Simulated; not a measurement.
# W4O8, a composed functional: a self-consistent calculation at fixed positions

Program: an electronic-structure code (development build), plane waves with its own PAW datasets. The cell is disordered. It was generated, and needn't be a real material.

## Input

Lengths are in Å, energies in eV and positions fractional. Keys for the starting density, mixing and convergence are left out.

```yaml
crystal:
  lattice:
    - [5.236677, -0.16637, 0.09254]
    - [-0.394544, 4.910992, -0.216439]
    - [0.364998, 1.017313, 5.216878]
  atoms:
    - { symbol: W, position: [0.641652, 0.671212, 0.615145] }
    - { symbol: W, position: [0.402942, 0.186597, 0.308503] }
    - { symbol: W, position: [0.760112, 0.149427, 0.870421] }
    - { symbol: W, position: [0.241477, 0.951788, 0.841483] }
    - { symbol: O, position: [0.131484, 0.515127, 0.342376] }
    - { symbol: O, position: [0.606323, 0.606751, 0.056838] }
    - { symbol: O, position: [0.847862, 0.04981, 0.337345] }
    - { symbol: O, position: [0.406995, 0.728849, 0.267077] }
    - { symbol: O, position: [0.98704, 0.343211, 0.14892] }
    - { symbol: O, position: [0.298177, 0.488112, 0.921401] }
    - { symbol: O, position: [0.241501, 0.422751, 0.623121] }
    - { symbol: O, position: [0.046688, 0.810673, 0.407409] }
kpoints:
  mp_grid: { grid: [4, 4, 4], shift: [0.0, 0.0, 0.5] }
magnetization:
  spin_polarized: false
scf:
  occupations: { method: fermi_dirac }
  lower_state_search: "off"
hamiltonian:
  pseudopotentials: { kind: paw }
  xc:
    exchange: { pbe: { weight: 1.0, kappa: 0.72, mu: 0.1713 } }
    correlation: { pbe: { weight: 1.0, beta: 0.0689 } }
basis:
  ecutwfc: 420
```

## Result

- Free energy: -45715.5735 eV per cell, -3809.6311 eV per atom (its zero depends on the PAW datasets)
- Energy extrapolated to zero smearing: -45715.4391 eV per cell
- Valence electrons: 104
- k-points at the start of the run: 32
- Spin: not polarised

Electrons near each atom are the smooth valence density's integral over a sphere (radii in Å: W 1.40, O 0.95). The spheres may overlap, only waves up to 11 Å⁻¹ are summed, and the values aren't ionic charges.

| Atom | Electrons |
|---|---|
| W 1 | 12.17 |
| W 2 | 12.08 |
| W 3 | 12.18 |
| W 4 | 12.13 |
| O 5 | 5.62 |
| O 6 | 5.48 |
| O 7 | 5.52 |
| O 8 | 5.58 |
| O 9 | 5.54 |
| O 10 | 5.53 |
| O 11 | 5.57 |
| O 12 | 5.54 |

Long-wave Fourier components of the smooth valence density, as its integral over the cell times exp(-iG·r), in electrons:

| h k l | d, Å | Re | Im |
|---|---|---|---|
| 0 0 1 | 5.249 | -0.23 | -2.76 |
| 1 0 0 | 5.182 | -7.49 | -8.33 |
| 0 1 0 | 4.843 | -0.28 | -0.88 |
| 1 0 1 | 3.881 | -5.87 | -1.14 |
| 0 1 1 | 3.865 | -1.34 | -5.59 |
| 1 -1 0 | 3.783 | 3.28 | 9.81 |
| 1 0 -1 | 3.521 | 2.66 | 4.59 |
| 1 1 0 | 3.336 | 3.81 | -0.06 |
| 0 1 -1 | 3.317 | 5.33 | -10.3 |
| 1 -1 -1 | 3.141 | -7.81 | -0.44 |
| 1 1 1 | 3.057 | 14.7 | -2.40 |
| 1 -1 1 | 3.002 | -6.54 | 6.61 |
| 0 0 2 | 2.624 | -8.16 | 14.0 |
| 1 1 -1 | 2.624 | 3.18 | -11.9 |

This state isn't known to be the ground state.
